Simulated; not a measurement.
# Ag2La2Sb4, PBE: a self-consistent calculation at fixed positions

Program: an electronic-structure code (development build), plane waves with its own PAW datasets. The cell matches entry 1509437 of the Crystallography Open Database, at 1.002 times its volume per atom.

## Input

Lengths are in Å, energies in eV and positions fractional. Keys for the starting density, mixing and convergence are left out.

```yaml
crystal:
  lattice:
    - [4.36265, 0.0, 0.0]
    - [0.0, 4.36265, 0.0]
    - [0.0, 0.0, 10.796033]
  atoms:
    - { symbol: Ag, position: [0.75, 0.25, 0.0] }
    - { symbol: Ag, position: [0.25, 0.75, 0.0] }
    - { symbol: La, position: [0.25, 0.25, 0.7651] }
    - { symbol: La, position: [0.75, 0.75, 0.2349] }
    - { symbol: Sb, position: [0.25, 0.25, 0.322] }
    - { symbol: Sb, position: [0.75, 0.75, 0.678] }
    - { symbol: Sb, position: [0.75, 0.25, 0.5] }
    - { symbol: Sb, position: [0.25, 0.75, 0.5] }
kpoints:
  mp_grid: { grid: [4, 4, 2], shift: [0.0, 0.0, 0.5] }
magnetization:
  spin_polarized: false
scf:
  occupations: { method: fermi_dirac }
  lower_state_search: "off"
hamiltonian:
  pseudopotentials: { kind: paw }
  xc: pbe
basis:
  ecutwfc: 420
```

## Result

- Free energy: -53619.0586 eV per cell, -6702.3823 eV per atom (its zero depends on the PAW datasets)
- Energy extrapolated to zero smearing: -53618.9623 eV per cell
- Valence electrons: 120
- k-points at the start of the run: 6
- Spin: not polarised

Electrons near each atom are the smooth valence density's integral over a sphere (radii in Å: Ag 1.40, La 1.40, Sb 1.40). The spheres may overlap, only waves up to 11 Å⁻¹ are summed, and the values aren't ionic charges.

| Atom | Electrons |
|---|---|
| Ag 1 | 17.96 |
| Ag 2 | 17.96 |
| La 3 | 8.24 |
| La 4 | 8.24 |
| Sb 5 | 13.32 |
| Sb 6 | 13.32 |
| Sb 7 | 13.26 |
| Sb 8 | 13.26 |

Long-wave Fourier components of the smooth valence density, as its integral over the cell times exp(-iG·r), in electrons:

| h k l | d, Å | Re | Im |
|---|---|---|---|
| 0 0 1 | 10.796 | -2.36 | 0.00 |
| 0 0 2 | 5.398 | 27.3 | 0.00 |
| 0 1 1 | 4.045 | -7.81 | 0.00 |
| 0 1 -1 | 4.045 | 7.81 | 0.00 |
| 1 0 1 | 4.045 | -7.81 | 0.00 |
| 1 0 -1 | 4.045 | 7.81 | 0.00 |
| 0 0 3 | 3.599 | 25.2 | 0.00 |
| 0 1 2 | 3.393 | 17.0 | 0.00 |
| 0 1 -2 | 3.393 | -17.0 | 0.00 |
| 1 0 2 | 3.393 | 17.0 | 0.00 |
| 1 0 -2 | 3.393 | -17.0 | 0.00 |
| 1 1 0 | 3.085 | 17.4 | 0.00 |
| 1 -1 0 | 3.085 | -17.4 | 0.00 |
| 1 1 1 | 2.966 | 14.4 | 0.00 |

This state isn't known to be the ground state.
